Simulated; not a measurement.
# Se4As4I4, r2SCAN: a self-consistent calculation at fixed positions

Program: an electronic-structure code (development build), plane waves with its own PAW datasets. The cell is a crystal's, with a point defect. It was generated, and needn't be a real material.

## Input

Lengths are in Å, energies in eV and positions fractional. Keys for the starting density, mixing and convergence are left out.

```yaml
crystal:
  lattice:
    - [8.86207, -0.087506, -0.089026]
    - [-0.041471, 4.153407, -0.029936]
    - [-0.759691, -0.063166, 9.649609]
  atoms:
    - { symbol: Se, position: [0.086259, 0.043633, 0.178542] }
    - { symbol: Se, position: [0.412418, 0.53367, 0.319507] }
    - { symbol: Se, position: [0.895675, 0.991138, 0.821617] }
    - { symbol: As, position: [0.585993, 0.50601, 0.686882] }
    - { symbol: I, position: [0.279303, 0.487502, 0.920059] }
    - { symbol: I, position: [0.233502, 0.973235, 0.577842] }
    - { symbol: I, position: [0.716036, 0.522358, 0.083636] }
    - { symbol: I, position: [0.79436, 0.022108, 0.423029] }
    - { symbol: As, position: [0.357222, 0.13666, 0.162751] }
    - { symbol: Se, position: [0.131545, 0.636107, 0.362927] }
    - { symbol: As, position: [0.637464, 0.854072, 0.869229] }
    - { symbol: As, position: [0.856121, 0.355593, 0.642699] }
kpoints:
  mp_grid: { grid: [2, 4, 2], shift: [0.5, 0.0, 0.5] }
magnetization:
  spin_polarized: false
scf:
  occupations: { method: fermi_dirac, width: 0.0378 }
  lower_state_search: "off"
hamiltonian:
  pseudopotentials: { kind: paw }
  xc: r2scan
basis:
  ecutwfc: 500
```

## Result

- Free energy: -71481.5988 eV per cell, -5956.7999 eV per atom (its zero depends on the PAW datasets)
- Energy extrapolated to zero smearing: -71481.5942 eV per cell
- Valence electrons: 192
- k-points at the start of the run: 8
- Spin: not polarised

Electrons near each atom are the smooth valence density's integral over a sphere (radii in Å: Se 1.40, As 1.40, I 1.40). The spheres may overlap, only waves up to 11 Å⁻¹ are summed, and the values aren't ionic charges.

| Atom | Electrons |
|---|---|
| Se 1 | 14.89 |
| Se 2 | 15.03 |
| Se 3 | 15.08 |
| As 4 | 14.02 |
| I 5 | 15.03 |
| I 6 | 15.04 |
| I 7 | 15.11 |
| I 8 | 15.11 |
| As 9 | 14.00 |
| Se 10 | 14.84 |
| As 11 | 14.12 |
| As 12 | 14.04 |

Long-wave Fourier components of the smooth valence density, as the integral over the cell of the density times exp(-iG·r), in electrons:

| h k l | d, Å | Re | Im |
|---|---|---|---|
| 0 0 1 | 9.641 | -0.76 | -2.95 |
| 1 0 0 | 8.826 | 0.62 | -0.01 |
| 1 0 -1 | 6.818 | 20.9 | 4.44 |
| 1 0 1 | 6.240 | -44.3 | 1.66 |
| 0 0 2 | 4.820 | -16.2 | 3.47 |
| 2 0 0 | 4.413 | -34.9 | 4.21 |
| 1 0 -2 | 4.398 | 1.99 | 0.71 |
| 2 0 -1 | 4.155 | 1.21 | -1.76 |
| 0 1 0 | 4.152 | -0.20 | 2.24 |
| 1 0 2 | 4.081 | 2.26 | 2.24 |
| 2 0 1 | 3.884 | -2.63 | -8.66 |
| 0 1 -1 | 3.834 | -1.55 | -1.17 |
| 0 1 1 | 3.793 | -5.53 | -0.45 |
| 1 -1 0 | 3.788 | 29.9 | 6.60 |

This state isn't known to be the ground state.
